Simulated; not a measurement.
# O3Bi2Al2, a composed functional: a self-consistent calculation at fixed positions

Program: an electronic-structure code (development build), plane waves with its own PAW datasets. The system is an isolated atom, molecule or cluster in a periodic box.

## Input

Lengths are in Å, energies in eV and positions fractional. Keys for the starting density, mixing and convergence are left out.

```yaml
crystal:
  lattice:
    - [11.919189, 0.0, 0.0]
    - [0.0, 12.85399, 0.0]
    - [0.0, 0.0, 12.467412]
  atoms:
    - { symbol: O, position: [0.542146654, 0.449744359, 0.636076706] }
    - { symbol: O, position: [0.519588735, 0.647021549, 0.627633429] }
    - { symbol: Bi, position: [0.549287499, 0.352978451, 0.440050753] }
    - { symbol: O, position: [0.486208364, 0.538953734, 0.4647386] }
    - { symbol: Al, position: [0.388854456, 0.54461043, 0.363923294] }
    - { symbol: Bi, position: [0.380661945, 0.537383255, 0.601999244] }
    - { symbol: Al, position: [0.619338055, 0.55451264, 0.555549392] }
kpoints:
  mp_grid: { grid: [1, 1, 1], shift: [0, 0, 0] }
magnetization:
  spin_polarized: false
scf:
  occupations: { method: fermi_dirac }
hamiltonian:
  pseudopotentials: { kind: paw }
  xc: { preset: r2scan0, exx: 0.311 }
basis:
  ecutwfc: 500
```

## Result

- Free energy: -27591.5017 eV per cell, -3941.6431 eV per atom (its zero depends on the PAW datasets)
- Valence electrons: 54
- k-points at the start of the run: 1
- Spin: not polarised

Electrons near each atom are the smooth valence density's integral over a sphere (radii in Å: O 0.95, Bi 1.40, Al 1.40). The spheres may overlap, only waves up to 11 Å⁻¹ are summed, and the values aren't ionic charges.

| Atom | Electrons |
|---|---|
| O 1 | 5.60 |
| O 2 | 5.62 |
| Bi 3 | 12.62 |
| O 4 | 5.89 |
| Al 5 | 2.47 |
| Bi 6 | 12.73 |
| Al 7 | 2.56 |

Long-wave Fourier components of the smooth valence density, as its integral over the cell times exp(-iG·r), in electrons:

| h k l | d, Å | Re | Im |
|---|---|---|---|
| 0 1 0 | 12.854 | -42.6 | -2.10 |
| 0 0 1 | 12.467 | -42.9 | 9.68 |
| 1 0 0 | 11.919 | -45.6 | -3.16 |
| 0 1 1 | 8.949 | 26.3 | -6.32 |
| 0 1 -1 | 8.949 | 41.0 | 12.3 |
| 1 1 0 | 8.740 | 40.8 | 7.35 |
| 1 -1 0 | 8.740 | 30.1 | 2.21 |
| 1 0 1 | 8.615 | 39.5 | -6.00 |
| 1 0 -1 | 8.615 | 33.1 | 9.67 |
| 1 1 1 | 7.157 | -28.8 | 0.43 |
| 1 1 -1 | 7.157 | -36.3 | -13.5 |
| 1 -1 1 | 7.157 | -33.1 | 7.76 |
| 1 -1 -1 | 7.157 | -14.3 | -7.99 |
| 0 2 0 | 6.427 | 18.9 | -0.39 |

This state isn't known to be the ground state.
